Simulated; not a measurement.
# Mn4, PBE: a self-consistent calculation at fixed positions

Program: an electronic-structure code (development build), plane waves with its own PAW datasets. The cell is a known structure type with other elements put in, at an estimated volume. It was generated, and needn't be a real material.

## Input

Lengths are in Å, energies in eV and positions fractional. Keys for the starting density, mixing and convergence are left out.

```yaml
crystal:
  lattice:
    - [0.0, 3.03148268, 3.03148268]
    - [3.03148268, 0.0, 3.03148268]
    - [3.03148268, 3.03148268, 0.0]
  atoms:
    - { symbol: Mn, position: [0.0, 0.0, 0.0], spin: 3.66, spin_axis: [-0.87409, -0.43152, 0.22305] }
    - { symbol: Mn, position: [0.25, 0.25, 0.25], spin: 3.66, spin_axis: [-0.11689, 0.98546, 0.12328] }
    - { symbol: Mn, position: [0.5, 0.5, 0.5], spin: 3.66, spin_axis: [0.66506, -0.72736, -0.16926] }
    - { symbol: Mn, position: [0.75, 0.75, 0.75], spin: 3.66, spin_axis: [-0.78359, -0.35036, 0.51307] }
kpoints:
  mp_grid: { grid: [5, 5, 5], shift: [0.0, 0.0, 0.0] }
magnetization:
  noncollinear: true
  spin_orbit: false
scf:
  occupations: { method: fermi_dirac }
hamiltonian:
  pseudopotentials: { kind: paw }
  xc: pbe
basis:
  ecutwfc: 420
```

## Result

The moments were held by a constraint that the input above leaves out: spin_locking {"lock_directions": true}.

- Free energy: -15594.2264 eV per cell, -3898.5566 eV per atom (its zero depends on the PAW datasets)
- Energy extrapolated to zero smearing: -15594.1417 eV per cell
- Valence electrons: 60
- k-points at the start of the run: 14
- Spin: spinor wavefunctions
- Total spin moment of the cell: about (-3.1, -1.4, 1.9) μB

Electrons near each atom are the smooth valence density's integral over a sphere (radii in Å: Mn 1.40). The spheres may overlap, only waves up to 11 Å⁻¹ are summed, and the values aren't ionic charges. The spin moments are the program's own, under a smooth weight round each atom that overlaps its neighbours', so an atom can show some of a neighbour's spin and they needn't add up to the total.

| Atom | Electrons | Spin moment (x, y, z), μB |
|---|---|---|
| Mn 1 | 14.48 | -2.29, -1.10, 0.60 |
| Mn 2 | 14.47 | -0.32, 2.63, 0.33 |
| Mn 3 | 14.47 | 1.77, -1.94, -0.44 |
| Mn 4 | 14.48 | -2.05, -0.95, 1.34 |

Long-wave Fourier components of the smooth valence density, as its integral over the cell times exp(-iG·r), in electrons:

| h k l | d, Å | Re | Im |
|---|---|---|---|
| 0 0 1 | 3.501 | 0.02 | 0.01 |
| 0 1 0 | 3.501 | 0.02 | 0.01 |
| 1 0 0 | 3.501 | 0.02 | 0.01 |
| 1 1 1 | 3.501 | 0.02 | -0.01 |
| 0 1 -1 | 2.144 | 31.9 | 0.00 |
| 1 0 -1 | 2.144 | 31.9 | 0.00 |
| 1 1 2 | 2.144 | 31.9 | 0.00 |
| 1 2 1 | 2.144 | 31.9 | 0.00 |
| 1 -1 0 | 2.144 | 31.9 | 0.00 |
| 2 1 1 | 2.144 | 31.9 | 0.00 |
| 0 1 2 | 1.828 | 0.04 | -0.04 |
| 0 2 1 | 1.828 | 0.04 | -0.04 |
| 1 0 2 | 1.828 | 0.04 | -0.04 |
| 1 1 -1 | 1.828 | 0.04 | 0.04 |
